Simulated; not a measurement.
# La2Ge4, PBE: a self-consistent calculation at fixed positions

Program: an electronic-structure code (development build), plane waves with its own PAW datasets. The cell is a known structure type with other elements put in, then strained and with its atoms displaced. It was generated, and needn't be a real material.

## Input

Lengths are in Å, energies in eV and positions fractional. Keys for the starting density, mixing and convergence are left out.

```yaml
crystal:
  lattice:
    - [0.0135, 4.401431, -0.012401]
    - [4.391828, 0.0135, -0.017909]
    - [2.233285, 2.22867, -7.499623]
  atoms:
    - { symbol: La, position: [0.99685, 0.022878, 0.98994] }
    - { symbol: La, position: [0.746927, 0.268434, 0.51011] }
    - { symbol: Ge, position: [0.405136, 0.424823, 0.162358] }
    - { symbol: Ge, position: [0.1777, 0.675459, 0.667258] }
    - { symbol: Ge, position: [0.578993, 0.583536, 0.842482] }
    - { symbol: Ge, position: [0.343474, 0.82738, 0.338007] }
kpoints:
  mp_grid: { grid: [4, 4, 3], shift: [0.0, 0.0, 0.5] }
magnetization:
  spin_polarized: false
scf:
  occupations: { method: gaussian, width: 0.0182 }
  lower_state_search: "off"
hamiltonian:
  pseudopotentials: { kind: paw }
  xc: pbe
basis:
  ecutwfc: 420
```

## Result

- Free energy: -29684.2047 eV per cell, -4947.3674 eV per atom (its zero depends on the PAW datasets)
- Energy extrapolated to zero smearing: -29684.2047 eV per cell
- Valence electrons: 78
- k-points at the start of the run: 26
- Spin: not polarised

Electrons near each atom are the smooth valence density's integral over a sphere (radii in Å: La 1.40, Ge 1.40). The spheres may overlap, only waves up to 11 Å⁻¹ are summed, and the values aren't ionic charges.

| Atom | Electrons |
|---|---|
| La 1 | 8.20 |
| La 2 | 8.18 |
| Ge 3 | 13.07 |
| Ge 4 | 13.09 |
| Ge 5 | 13.11 |
| Ge 6 | 13.05 |

Long-wave Fourier components of the smooth valence density, as its integral over the cell times exp(-iG·r), in electrons:

| h k l | d, Å | Re | Im |
|---|---|---|---|
| 0 0 1 | 7.484 | 0.66 | 1.16 |
| 1 0 1 | 4.229 | -12.7 | 13.3 |
| 0 1 1 | 4.223 | -13.0 | -12.8 |
| 1 0 0 | 4.216 | -14.5 | -14.2 |
| 0 1 0 | 4.205 | -14.3 | 13.6 |
| 0 0 2 | 3.742 | -8.73 | 0.62 |
| 0 1 2 | 3.310 | 2.22 | -4.87 |
| 1 0 2 | 3.310 | 2.79 | 4.73 |
| 1 0 -1 | 3.292 | 4.52 | -4.42 |
| 0 1 -1 | 3.283 | 3.29 | 2.37 |
| 1 1 1 | 3.118 | 0.13 | 2.40 |
| 1 -1 0 | 3.099 | -0.04 | 2.75 |
| 1 1 2 | 2.889 | 27.1 | -1.86 |
| 1 1 0 | 2.869 | 26.8 | -1.35 |

This state isn't known to be the ground state.
